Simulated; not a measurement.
# Cu2F4, PBEsol with spin-orbit coupling: a self-consistent calculation at fixed positions

Program: an electronic-structure code (development build), plane waves with its own PAW datasets. The cell is a known structure type with other elements put in, at an estimated volume. It was generated, and needn't be a real material.

## Input

Lengths are in Å, energies in eV and positions fractional. Keys for the starting density, mixing and convergence are left out.

```yaml
crystal:
  lattice:
    - [4.46602, 0.0, 0.0]
    - [0.0, 4.46602, 0.0]
    - [0.0, 0.0, 2.914563]
  atoms:
    - { symbol: Cu, position: [0.0, 0.0, 0.0], spin: 1, spin_axis: [1.0, 0.0, 0.0] }
    - { symbol: Cu, position: [0.5, 0.5, 0.5], spin: 1, spin_axis: [1.0, 0.0, 0.0] }
    - { symbol: F, position: [0.3028, 0.3028, 0.0] }
    - { symbol: F, position: [0.1972, 0.8028, 0.5] }
    - { symbol: F, position: [0.6972, 0.6972, 0.0] }
    - { symbol: F, position: [0.8028, 0.1972, 0.5] }
kpoints:
  mp_grid: { grid: [4, 4, 6], shift: [0.0, 0.0, 0.5] }
magnetization:
  noncollinear: true
  spin_orbit: true
scf:
  occupations: { method: cold, width: 0.22 }
hamiltonian:
  pseudopotentials: { kind: paw_fr }
  xc: pbesol
basis:
  ecutwfc: 420
```

## Result

- Free energy: -16377.0597 eV per cell, -2729.5100 eV per atom (its zero depends on the PAW datasets)
- Energy extrapolated to zero smearing: -16377.0631 eV per cell
- Valence electrons: 66
- k-points at the start of the run: 27
- Spin: spinor wavefunctions
- Total spin moment of the cell: about (2.0, 0.0, 0.0) μB

Electrons near each atom are the smooth valence density's integral over a sphere (radii in Å: Cu 1.40, F 0.96). The spheres may overlap, only waves up to 11 Å⁻¹ are summed, and the values aren't ionic charges. The spin moments are the program's own, under a smooth weight round each atom that overlaps its neighbours', so an atom can show some of a neighbour's spin and they needn't add up to the total.

| Atom | Electrons | Spin moment (x, y, z), μB |
|---|---|---|
| Cu 1 | 19.52 | 0.78, 0.00, 0.00 |
| Cu 2 | 19.52 | 0.78, 0.00, 0.00 |
| F 3 | 6.76 | 0.23, 0.00, 0.00 |
| F 4 | 6.76 | 0.23, 0.00, 0.00 |
| F 5 | 6.76 | 0.23, 0.00, 0.00 |
| F 6 | 6.76 | 0.23, 0.00, 0.00 |

Long-wave Fourier components of the smooth valence density, as its integral over the cell times exp(-iG·r), in electrons:

| h k l | d, Å | Re | Im |
|---|---|---|---|
| 1 1 0 | 3.158 | 31.8 | 0.00 |
| 1 -1 0 | 3.158 | 31.8 | 0.00 |
| 0 1 1 | 2.441 | 19.8 | 0.00 |
| 0 1 -1 | 2.441 | 19.8 | 0.00 |
| 1 0 1 | 2.441 | 19.8 | 0.00 |
| 1 0 -1 | 2.441 | 19.8 | 0.00 |
| 0 2 0 | 2.233 | 10.7 | 0.00 |
| 2 0 0 | 2.233 | 10.7 | 0.00 |
| 1 1 1 | 2.142 | -15.3 | 0.00 |
| 1 1 -1 | 2.142 | -15.3 | 0.00 |
| 1 -1 1 | 2.142 | 15.3 | 0.00 |
| 1 -1 -1 | 2.142 | 15.3 | 0.00 |
| 1 2 0 | 1.997 | 9.26 | 0.00 |
| 1 -2 0 | 1.997 | -9.26 | 0.00 |

This state isn't known to be the ground state.
